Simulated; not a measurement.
# CoSb, r2SCAN: a self-consistent calculation at fixed positions

Program: an electronic-structure code (development build), plane waves with its own PAW datasets. The cell is a known structure type with other elements put in, at an estimated volume. It was generated, and needn't be a real material.

## Input

Lengths are in Å, energies in eV and positions fractional. Keys for the starting density, mixing and convergence are left out.

```yaml
crystal:
  lattice:
    - [0.0, 2.7627526, 2.7627526]
    - [2.7627526, 0.0, 2.7627526]
    - [2.7627526, 2.7627526, 0.0]
  atoms:
    - { symbol: Co, position: [0.0, 0.0, 0.0], spin: 4.0 }
    - { symbol: Sb, position: [0.5, 0.5, 0.5] }
kpoints:
  mp_grid: { grid: [6, 6, 6], shift: [0.0, 0.0, 0.0] }
magnetization:
  spin_polarized: true
scf:
  occupations: { method: fermi_dirac, width: 0.0914 }
hamiltonian:
  pseudopotentials: { kind: paw }
  xc: r2scan
basis:
  ecutwfc: 500
```

## Result

- Free energy: -11629.7679 eV per cell, -5814.8840 eV per atom (its zero depends on the PAW datasets)
- Energy extrapolated to zero smearing: -11629.7466 eV per cell
- Valence electrons: 32
- k-points at the start of the run: 112 (the crystal's symmetry wasn't imposed)
- Spin: collinear
- Total spin moment of the cell: about 1.6 μB

Electrons near each atom are the smooth valence density's integral over a sphere (radii in Å: Co 1.39, Sb 1.40). The spheres may overlap, only waves up to 11 Å⁻¹ are summed, and the values aren't ionic charges. The spin moments are the program's own, from other spheres that don't overlap.

| Atom | Electrons | Spin moment, μB |
|---|---|---|
| Co 1 | 16.27 | 1.78 |
| Sb 2 | 13.08 | -0.10 |

Long-wave Fourier components of the smooth valence density, as the integral over the cell of the density times exp(-iG·r), in electrons:

| h k l | d, Å | Re | Im |
|---|---|---|---|
| 0 1 0 | 3.190 | 3.63 | 0.00 |
| 1 0 0 | 3.190 | 3.63 | 0.00 |
| 0 0 1 | 3.190 | 3.63 | 0.00 |
| 1 1 1 | 3.190 | 3.63 | 0.00 |
| 0 1 1 | 2.763 | 20.1 | 0.00 |
| 1 0 1 | 2.763 | 20.3 | 0.00 |
| 1 1 0 | 2.763 | 20.3 | 0.00 |
| 1 -1 0 | 1.954 | 15.1 | 0.00 |
| 0 1 -1 | 1.954 | 15.1 | 0.00 |
| 1 0 -1 | 1.954 | 15.1 | 0.00 |
| 1 2 1 | 1.954 | 15.1 | 0.00 |
| 2 1 1 | 1.954 | 15.1 | 0.00 |
| 1 1 2 | 1.954 | 15.1 | 0.00 |
| 1 -1 1 | 1.666 | 3.51 | 0.00 |

This state isn't known to be the ground state.
